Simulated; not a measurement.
# Mo4, PBEsol: a self-consistent calculation at fixed positions

Program: an electronic-structure code (development build), plane waves with its own PAW datasets. The cell is strained, with displaced atoms. It was generated, and needn't be a real material.

## Input

Lengths are in Å, energies in eV and positions fractional. Keys for the starting density, mixing and convergence are left out.

```yaml
crystal:
  lattice:
    - [-1.709798, 1.67107, 4.680305]
    - [3.166373, 0.056214, 3.017058]
    - [-0.029833, 3.054168, 0.086047]
  atoms:
    - { symbol: Mo, position: [0.009371, 0.986287, 0.992478], spin: 2, spin_axis: [-0.57722, -0.78721, 0.21707] }
    - { symbol: Mo, position: [0.983829, 0.513104, 0.496485], spin: 2, spin_axis: [-0.76905, 0.12692, -0.62646] }
    - { symbol: Mo, position: [0.496358, 0.247782, 0.742993], spin: 2, spin_axis: [0.47107, 0.64418, 0.60259] }
    - { symbol: Mo, position: [0.50293, 0.741182, 0.21916], spin: 2, spin_axis: [0.01674, -0.07927, -0.99671] }
kpoints:
  mp_grid: { grid: [4, 5, 6], shift: [0.0, 0.0, 0.5] }
magnetization:
  noncollinear: true
  spin_orbit: false
scf:
  occupations: { method: fermi_dirac }
hamiltonian:
  pseudopotentials: { kind: paw }
  xc: pbesol
basis:
  ecutwfc: 420
```

## Result

- Free energy: -19589.6012 eV per cell, -4897.4003 eV per atom (its zero depends on the PAW datasets)
- Energy extrapolated to zero smearing: -19589.5561 eV per cell
- Valence electrons: 56
- k-points at the start of the run: 120
- Spin: spinor wavefunctions, with every site's spin moment under 0.01 μB

Electrons near each atom are the smooth valence density's integral over a sphere (radii in Å: Mo 1.40). The spheres may overlap, only waves up to 11 Å⁻¹ are summed, and the values aren't ionic charges.

| Atom | Electrons |
|---|---|
| Mo 1 | 12.97 |
| Mo 2 | 13.01 |
| Mo 3 | 12.94 |
| Mo 4 | 13.03 |

Long-wave Fourier components of the smooth valence density, as its integral over the cell times exp(-iG·r), in electrons:

| h k l | d, Å | Re | Im |
|---|---|---|---|
| 1 0 0 | 4.522 | -0.07 | 0.41 |
| 0 1 0 | 4.010 | -0.41 | 1.66 |
| 1 1 0 | 3.860 | 0.00 | 0.09 |
| 1 0 1 | 2.938 | -0.77 | -1.13 |
| 0 0 1 | 2.845 | 1.09 | 0.31 |
| 1 -1 0 | 2.539 | 0.57 | -2.10 |
| 1 1 1 | 2.534 | 0.17 | -1.24 |
| 0 1 -1 | 2.469 | 0.02 | 0.64 |
| 2 1 0 | 2.426 | 0.28 | -0.87 |
| 2 0 0 | 2.261 | 21.1 | 0.50 |
| 1 -1 1 | 2.234 | 20.7 | 1.46 |
| 2 1 1 | 2.226 | 20.6 | 2.46 |
| 2 0 1 | 2.204 | 0.46 | -1.47 |
| 0 1 1 | 2.195 | 20.0 | 1.91 |

This state isn't known to be the ground state.
